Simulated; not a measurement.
# Cu2ZnSnS4, PBE with spin-orbit coupling: a self-consistent calculation at fixed positions

Program: an electronic-structure code (development build), plane waves with its own PAW datasets. The cell matches entry 4328658 of the Crystallography Open Database, at 1.035 times its volume per atom.

## Input

Lengths are in Å, energies in eV and positions fractional. Keys for the starting density, mixing and convergence are left out.

```yaml
crystal:
  lattice:
    - [-2.7483141, 2.7483141, 5.48712022]
    - [2.7483141, -2.7483141, 5.48712022]
    - [2.7483141, 2.7483141, -5.48712022]
  atoms:
    - { symbol: Cu, position: [0.0, 0.0, 0.0], spin: 1, spin_axis: [0.40872, 0.40872, -0.81602] }
    - { symbol: Cu, position: [0.75, 0.25, 0.5], spin: 1, spin_axis: [0.40872, 0.40872, -0.81602] }
    - { symbol: Zn, position: [0.25, 0.75, 0.5] }
    - { symbol: Sn, position: [0.5, 0.5, 0.0] }
    - { symbol: S, position: [0.37161, 0.88441, 0.9996] }
    - { symbol: S, position: [0.11559, 0.11519, 0.4872] }
    - { symbol: S, position: [0.88481, 0.37201, 0.0004] }
    - { symbol: S, position: [0.62799, 0.62839, 0.5128] }
kpoints:
  mp_grid: { grid: [4, 4, 5], shift: [0.5, 0.5, 0.5] }
magnetization:
  noncollinear: true
  spin_orbit: true
scf:
  occupations: { method: gaussian, width: 0.239 }
hamiltonian:
  pseudopotentials: { kind: paw_fr }
  xc: pbe
basis:
  ecutwfc: 420
```

## Result

- Free energy: -26208.4566 eV per cell, -3276.0571 eV per atom (its zero depends on the PAW datasets)
- Energy extrapolated to zero smearing: -26208.4562 eV per cell
- Valence electrons: 88
- k-points at the start of the run: 80
- Spin: spinor wavefunctions, with every site's spin moment under 0.01 μB

Electrons near each atom are the smooth valence density's integral over a sphere (radii in Å: Cu 1.40, Zn 1.40, Sn 1.40, S 1.32). The spheres may overlap, only waves up to 11 Å⁻¹ are summed, and the values aren't ionic charges.

| Atom | Electrons |
|---|---|
| Cu 1 | 18.61 |
| Cu 2 | 18.61 |
| Zn 3 | 11.41 |
| Sn 4 | 12.35 |
| S 5 | 5.42 |
| S 6 | 5.42 |
| S 7 | 5.42 |
| S 8 | 5.42 |

Long-wave Fourier components of the smooth valence density, as its integral over the cell times exp(-iG·r), in electrons:

| h k l | d, Å | Re | Im |
|---|---|---|---|
| 1 1 -1 | 5.487 | 0.16 | 0.00 |
| 0 1 0 | 4.915 | 6.58 | -6.77 |
| 0 1 -1 | 4.915 | 6.58 | 6.77 |
| 1 0 0 | 4.915 | 6.58 | 6.77 |
| 1 0 -1 | 4.915 | 6.58 | -6.77 |
| 0 0 1 | 3.887 | 0.21 | 0.00 |
| 1 -1 0 | 3.887 | 0.21 | 0.00 |
| 1 1 0 | 3.172 | 46.9 | -11.5 |
| 0 2 -1 | 3.172 | 46.9 | 11.5 |
| 1 1 -2 | 3.172 | 46.9 | -11.5 |
| 2 0 -1 | 3.172 | 46.9 | 11.5 |
| 1 2 -1 | 3.045 | 6.25 | 6.24 |
| 1 2 -2 | 3.045 | 6.25 | -6.24 |
| 2 1 -1 | 3.045 | 6.25 | -6.24 |

This state isn't known to be the ground state.
